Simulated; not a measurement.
# La4Sn10, r2SCAN: a self-consistent calculation at fixed positions

Program: an electronic-structure code (development build), plane waves with its own PAW datasets. The cell is a crystal's, with a point defect. It was generated, and needn't be a real material.

## Input

Lengths are in Å, energies in eV and positions fractional. Keys for the starting density, mixing and convergence are left out.

```yaml
crystal:
  lattice:
    - [4.549101, -0.028645, -0.170341]
    - [2.385509, -18.164178, 0.169325]
    - [0.172811, 0.066652, -4.792475]
  atoms:
    - { symbol: La, position: [0.430616, 0.137681, 0.004109] }
    - { symbol: La, position: [0.56818, 0.862733, 0.002965] }
    - { symbol: Sn, position: [0.297427, 0.405567, 0.009791] }
    - { symbol: La, position: [0.701751, 0.592754, 0.009073] }
    - { symbol: Sn, position: [0.994531, 0.00099, 0.004037] }
    - { symbol: Sn, position: [0.497766, 0.99832, 0.497899] }
    - { symbol: Sn, position: [0.137558, 0.727708, 0.008404] }
    - { symbol: Sn, position: [0.862886, 0.274007, 0.997772] }
    - { symbol: Sn, position: [0.351315, 0.276584, 0.499412] }
    - { symbol: Sn, position: [0.636042, 0.722809, 0.500897] }
    - { symbol: Sn, position: [0.069026, 0.859641, 0.496855] }
    - { symbol: La, position: [0.919466, 0.14402, 0.499836] }
    - { symbol: Sn, position: [0.213359, 0.554597, 0.49413] }
    - { symbol: Sn, position: [0.77397, 0.445317, 0.511968] }
kpoints:
  mp_grid: { grid: [4, 1, 4], shift: [0.5, 0.0, 0.0] }
magnetization:
  spin_polarized: false
scf:
  occupations: { method: fermi_dirac, width: 0.0675 }
  lower_state_search: "off"
hamiltonian:
  pseudopotentials: { kind: paw }
  xc: r2scan
basis:
  ecutwfc: 500
```

## Result

- Free energy: -85450.5419 eV per cell, -6103.6101 eV per atom (its zero depends on the PAW datasets)
- Energy extrapolated to zero smearing: -85450.4734 eV per cell
- Valence electrons: 184
- k-points at the start of the run: 8
- Spin: not polarised

Electrons near each atom are the smooth valence density's integral over a sphere (radii in Å: La 1.40, Sn 1.40). The spheres may overlap, only waves up to 11 Å⁻¹ are summed, and the values aren't ionic charges.

| Atom | Electrons |
|---|---|
| La 1 | 8.36 |
| La 2 | 8.25 |
| Sn 3 | 12.06 |
| La 4 | 8.19 |
| Sn 5 | 12.26 |
| Sn 6 | 12.24 |
| Sn 7 | 12.24 |
| Sn 8 | 12.23 |
| Sn 9 | 12.22 |
| Sn 10 | 12.20 |
| Sn 11 | 12.23 |
| La 12 | 8.37 |
| Sn 13 | 12.26 |
| Sn 14 | 12.16 |

Long-wave Fourier components of the smooth valence density, as the integral over the cell of the density times exp(-iG·r), in electrons:

| h k l | d, Å | Re | Im |
|---|---|---|---|
| 0 1 0 | 18.143 | 1.86 | 0.46 |
| 0 2 0 | 9.072 | -2.48 | 6.88 |
| 0 3 0 | 6.048 | 5.19 | -1.18 |
| 0 0 1 | 4.781 | -8.00 | -2.03 |
| 0 1 -1 | 4.656 | 3.07 | -5.17 |
| 0 1 1 | 4.591 | 5.03 | -5.62 |
| 0 4 0 | 4.536 | 19.2 | 1.65 |
| 1 1 0 | 4.512 | 1.89 | 5.32 |
| 1 0 0 | 4.497 | 2.91 | -5.33 |
| 0 2 -1 | 4.280 | -7.98 | -0.26 |
| 1 2 0 | 4.270 | 3.74 | 1.93 |
| 1 -1 0 | 4.231 | 3.05 | -0.67 |
| 0 2 1 | 4.181 | -8.90 | -0.29 |
| 1 3 0 | 3.873 | -4.36 | 4.32 |

This state isn't known to be the ground state.
